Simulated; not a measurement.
# Cs2Zr2Cu2Se6, r2SCAN: a self-consistent calculation at fixed positions

Program: an electronic-structure code (development build), plane waves with its own PAW datasets. The cell is strained, with displaced atoms. It was generated, and needn't be a real material.

## Input

Lengths are in Å, energies in eV and positions fractional. Keys for the starting density, mixing and convergence are left out.

```yaml
crystal:
  lattice:
    - [3.96617, 0.009588, -0.00879]
    - [1.963629, -7.995324, -0.057688]
    - [0.023006, -0.068731, -10.242107]
  atoms:
    - { symbol: Cs, position: [0.748744, 0.492619, 0.756818] }
    - { symbol: Cs, position: [0.238493, 0.488313, 0.245323] }
    - { symbol: Zr, position: [0.004178, 0.002356, 0.998048] }
    - { symbol: Zr, position: [0.979946, 0.000152, 0.502481] }
    - { symbol: Cu, position: [0.451552, 0.067772, 0.740529] }
    - { symbol: Cu, position: [0.56499, 0.919634, 0.253916] }
    - { symbol: Se, position: [0.405331, 0.23574, 0.947355] }
    - { symbol: Se, position: [0.600138, 0.772243, 0.457353] }
    - { symbol: Se, position: [0.641234, 0.76418, 0.047142] }
    - { symbol: Se, position: [0.388439, 0.224726, 0.559979] }
    - { symbol: Se, position: [0.038873, 0.900616, 0.741729] }
    - { symbol: Se, position: [0.924476, 0.105042, 0.243248] }
kpoints:
  mp_grid: { grid: [5, 3, 2], shift: [0.0, 0.0, 0.5] }
magnetization:
  spin_polarized: false
scf:
  occupations: { method: fermi_dirac }
  lower_state_search: "off"
hamiltonian:
  pseudopotentials: { kind: paw }
  xc: r2scan
basis:
  ecutwfc: 500
```

## Result

- Free energy: -65908.7666 eV per cell, -5492.3972 eV per atom (its zero depends on the PAW datasets)
- Energy extrapolated to zero smearing: -65908.7616 eV per cell
- Valence electrons: 176
- k-points at the start of the run: 15
- Spin: not polarised

Electrons near each atom are the smooth valence density's integral over a sphere (radii in Å: Cs 1.40, Zr 1.40, Cu 1.40, Se 1.40). The spheres may overlap, only waves up to 11 Å⁻¹ are summed, and the values aren't ionic charges.

| Atom | Electrons |
|---|---|
| Cs 1 | 6.69 |
| Cs 2 | 6.70 |
| Zr 3 | 9.78 |
| Zr 4 | 9.88 |
| Cu 5 | 18.86 |
| Cu 6 | 18.65 |
| Se 7 | 15.14 |
| Se 8 | 15.17 |
| Se 9 | 15.12 |
| Se 10 | 15.26 |
| Se 11 | 15.30 |
| Se 12 | 15.24 |

Long-wave Fourier components of the smooth valence density, as its integral over the cell times exp(-iG·r), in electrons:

| h k l | d, Å | Re | Im |
|---|---|---|---|
| 0 0 1 | 10.241 | -1.01 | 2.37 |
| 0 1 0 | 8.000 | 70.0 | -0.16 |
| 0 1 1 | 6.346 | 12.8 | 0.37 |
| 0 1 -1 | 6.264 | -19.9 | -2.65 |
| 0 0 2 | 5.121 | -11.1 | -5.37 |
| 0 1 2 | 4.339 | -20.4 | -1.77 |
| 0 1 -2 | 4.287 | -18.0 | 5.60 |
| 0 2 0 | 4.000 | 1.19 | 1.65 |
| 1 0 0 | 3.854 | -29.8 | 7.03 |
| 1 1 0 | 3.845 | -30.2 | 5.23 |
| 0 2 1 | 3.743 | 4.09 | 0.89 |
| 0 2 -1 | 3.709 | -6.90 | -2.10 |
| 1 1 1 | 3.609 | -11.2 | 1.53 |
| 1 0 1 | 3.608 | 23.4 | 0.95 |

This state isn't known to be the ground state.
